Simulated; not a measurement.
# Si2HIr2, r2SCAN: a self-consistent calculation at fixed positions

Program: an electronic-structure code (development build), plane waves with its own PAW datasets. The cell is a known structure type with other elements put in, at an estimated volume. It was generated, and needn't be a real material.

## Input

Lengths are in Å, energies in eV and positions fractional. Keys for the starting density, mixing and convergence are left out.

```yaml
crystal:
  lattice:
    - [0.0, 3.738357, 0.0]
    - [3.738357, 0.0, 0.0]
    - [1.869178, 1.869178, -4.577985]
  atoms:
    - { symbol: Si, position: [0.375, 0.375, 0.25] }
    - { symbol: Si, position: [0.625, 0.625, 0.75] }
    - { symbol: H, position: [0.0, 0.0, 0.0] }
    - { symbol: Ir, position: [0.75, 0.25, 0.5] }
    - { symbol: Ir, position: [0.25, 0.75, 0.5] }
kpoints:
  mp_grid: { grid: [5, 5, 4], shift: [0.5, 0.5, 0.0] }
magnetization:
  spin_polarized: false
scf:
  occupations: { method: fermi_dirac, width: 0.0639 }
  lower_state_search: "off"
hamiltonian:
  pseudopotentials: { kind: paw }
  xc: r2scan
basis:
  ecutwfc: 500
```

## Result

- Free energy: -25189.0021 eV per cell, -5037.8004 eV per atom (its zero depends on the PAW datasets)
- Energy extrapolated to zero smearing: -25188.9902 eV per cell
- Valence electrons: 43
- k-points at the start of the run: 33
- Spin: not polarised

Electrons near each atom are the smooth valence density's integral over a sphere (radii in Å: Si 1.40, H 0.66, Ir 1.40). The spheres may overlap, only waves up to 11 Å⁻¹ are summed, and the values aren't ionic charges.

| Atom | Electrons |
|---|---|
| Si 1 | 5.06 |
| Si 2 | 5.06 |
| H 3 | 0.48 |
| Ir 4 | 16.97 |
| Ir 5 | 16.97 |

Long-wave Fourier components of the smooth valence density, as its integral over the cell times exp(-iG·r), in electrons:

| h k l | d, Å | Re | Im |
|---|---|---|---|
| 0 0 1 | 4.578 | -25.9 | 0.00 |
| 0 1 1 | 3.461 | -1.44 | 0.00 |
| 1 0 1 | 3.461 | -1.44 | 0.00 |
| 0 1 0 | 3.461 | -1.44 | 0.00 |
| 1 0 0 | 3.461 | -1.44 | 0.00 |
| 1 1 1 | 2.643 | -15.4 | 0.00 |
| 1 -1 0 | 2.643 | -15.4 | 0.00 |
| 0 1 2 | 2.364 | 1.21 | 0.00 |
| 0 1 -1 | 2.364 | 1.21 | 0.00 |
| 1 0 2 | 2.364 | 1.21 | 0.00 |
| 1 0 -1 | 2.364 | 1.21 | 0.00 |
| 1 -1 1 | 2.289 | 14.8 | 0.00 |
| 1 -1 -1 | 2.289 | 14.8 | 0.00 |
| 1 1 0 | 2.289 | 14.8 | 0.00 |

This state isn't known to be the ground state.
